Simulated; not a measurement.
# LaCuGa3, PBE: a self-consistent calculation at fixed positions

Program: an electronic-structure code (development build), plane waves with its own PAW datasets. The cell is strained, with displaced atoms. It was generated, and needn't be a real material.

## Input

Lengths are in Å, energies in eV and positions fractional. Keys for the starting density, mixing and convergence are left out.

```yaml
crystal:
  lattice:
    - [0.088043, 4.135655, 0.002349]
    - [4.288842, 0.088043, -0.00117]
    - [2.18987, 2.108985, -5.321757]
  atoms:
    - { symbol: La, position: [0.140186, 0.140686, 0.72442] }
    - { symbol: Cu, position: [0.527442, 0.5109, 0.957286] }
    - { symbol: Ga, position: [0.874781, 0.375819, 0.239033] }
    - { symbol: Ga, position: [0.388321, 0.865704, 0.242425] }
    - { symbol: Ga, position: [0.743908, 0.752418, 0.510437] }
kpoints:
  mp_grid: { grid: [5, 5, 4], shift: [0.0, 0.0, 0.0] }
magnetization:
  spin_polarized: false
scf:
  occupations: { method: fermi_dirac }
  lower_state_search: "off"
hamiltonian:
  pseudopotentials: { kind: paw }
  xc: pbe
basis:
  ecutwfc: 420
```

## Result

- Free energy: -24226.8336 eV per cell, -4845.3667 eV per atom (its zero depends on the PAW datasets)
- Energy extrapolated to zero smearing: -24226.8107 eV per cell
- Valence electrons: 69
- k-points at the start of the run: 51
- Spin: not polarised

Electrons near each atom are the smooth valence density's integral over a sphere (radii in Å: La 1.40, Cu 1.40, Ga 1.40). The spheres may overlap, only waves up to 11 Å⁻¹ are summed, and the values aren't ionic charges.

| Atom | Electrons |
|---|---|
| La 1 | 8.26 |
| Cu 2 | 18.71 |
| Ga 3 | 12.15 |
| Ga 4 | 12.16 |
| Ga 5 | 12.39 |

Long-wave Fourier components of the smooth valence density, as its integral over the cell times exp(-iG·r), in electrons:

| h k l | d, Å | Re | Im |
|---|---|---|---|
| 0 0 1 | 5.322 | 5.46 | -9.73 |
| 0 1 1 | 3.977 | -12.5 | -8.82 |
| 0 1 0 | 3.975 | -12.8 | 7.38 |
| 1 0 0 | 3.854 | -13.2 | 9.26 |
| 1 0 1 | 3.851 | -11.8 | -6.73 |
| 1 1 1 | 3.039 | 9.49 | -0.93 |
| 1 -1 0 | 2.915 | 9.09 | 0.21 |
| 0 1 2 | 2.734 | -13.8 | 3.91 |
| 0 1 -1 | 2.732 | -16.1 | -6.17 |
| 1 0 -1 | 2.694 | -14.8 | -4.58 |
| 1 0 2 | 2.691 | -14.0 | 4.59 |
| 0 0 2 | 2.661 | 0.45 | 2.95 |
| 1 1 0 | 2.640 | 3.96 | -23.3 |
| 1 1 2 | 2.639 | 2.53 | 24.7 |

This state isn't known to be the ground state.
